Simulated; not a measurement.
# Co3TbGa2, PBE: a self-consistent calculation at fixed positions

Program: an electronic-structure code (development build), plane waves with its own PAW datasets. The cell is strained, with displaced atoms. It was generated, and needn't be a real material.

## Input

Lengths are in Å, energies in eV and positions fractional. Keys for the starting density, mixing and convergence are left out.

```yaml
crystal:
  lattice:
    - [4.343925, 7.71325, 0.040014]
    - [-4.376881, 7.732277, -0.167612]
    - [0.09572, -0.033963, 3.9677]
  atoms:
    - { symbol: Co, position: [0.507765, 0.48017, 0.513056] }
    - { symbol: Co, position: [0.510132, 0.993577, 0.520501] }
    - { symbol: Co, position: [0.965497, 0.535922, 0.467037] }
    - { symbol: Tb, position: [0.036435, 0.973602, 0.064258] }
    - { symbol: Ga, position: [0.345483, 0.331746, 0.983595] }
    - { symbol: Ga, position: [0.674174, 0.686359, 0.017384] }
kpoints:
  mp_grid: { grid: [3, 3, 5], shift: [0.5, 0.0, 0.0] }
magnetization:
  spin_polarized: false
scf:
  occupations: { method: fermi_dirac }
  lower_state_search: "off"
hamiltonian:
  pseudopotentials: { kind: paw }
  xc: pbe
basis:
  ecutwfc: 420
```

## Result

- Free energy: -32869.5657 eV per cell, -5478.2609 eV per atom (its zero depends on the PAW datasets)
- Energy extrapolated to zero smearing: -32868.6544 eV per cell
- Valence electrons: 96
- k-points at the start of the run: 23
- Spin: not polarised

Electrons near each atom are the smooth valence density's integral over a sphere (radii in Å: Co 1.39, Tb 1.40, Ga 1.40). The spheres may overlap, only waves up to 11 Å⁻¹ are summed, and the values aren't ionic charges.

| Atom | Electrons |
|---|---|
| Co 1 | 15.79 |
| Co 2 | 15.81 |
| Co 3 | 15.81 |
| Tb 4 | 16.71 |
| Ga 5 | 11.48 |
| Ga 6 | 11.52 |

Long-wave Fourier components of the smooth valence density, as its integral over the cell times exp(-iG·r), in electrons:

| h k l | d, Å | Re | Im |
|---|---|---|---|
| 1 1 0 | 7.722 | -12.3 | 2.23 |
| 0 1 0 | 7.601 | -9.47 | 5.71 |
| 1 0 0 | 7.577 | -12.3 | 2.18 |
| 1 2 0 | 4.439 | 20.6 | -8.79 |
| 2 1 0 | 4.425 | 20.6 | -12.7 |
| 1 -1 0 | 4.357 | 21.2 | -12.9 |
| 0 0 1 | 3.964 | -8.87 | -5.35 |
| 2 2 0 | 3.861 | 47.2 | 1.53 |
| 0 2 0 | 3.800 | 40.3 | 4.32 |
| 2 0 0 | 3.788 | 42.8 | -2.02 |
| 0 1 -1 | 3.589 | 12.7 | 2.33 |
| 1 0 1 | 3.562 | 16.6 | -17.1 |
| 1 1 -1 | 3.550 | 16.7 | 1.70 |
| 1 1 1 | 3.503 | 12.3 | -3.59 |

This state isn't known to be the ground state.
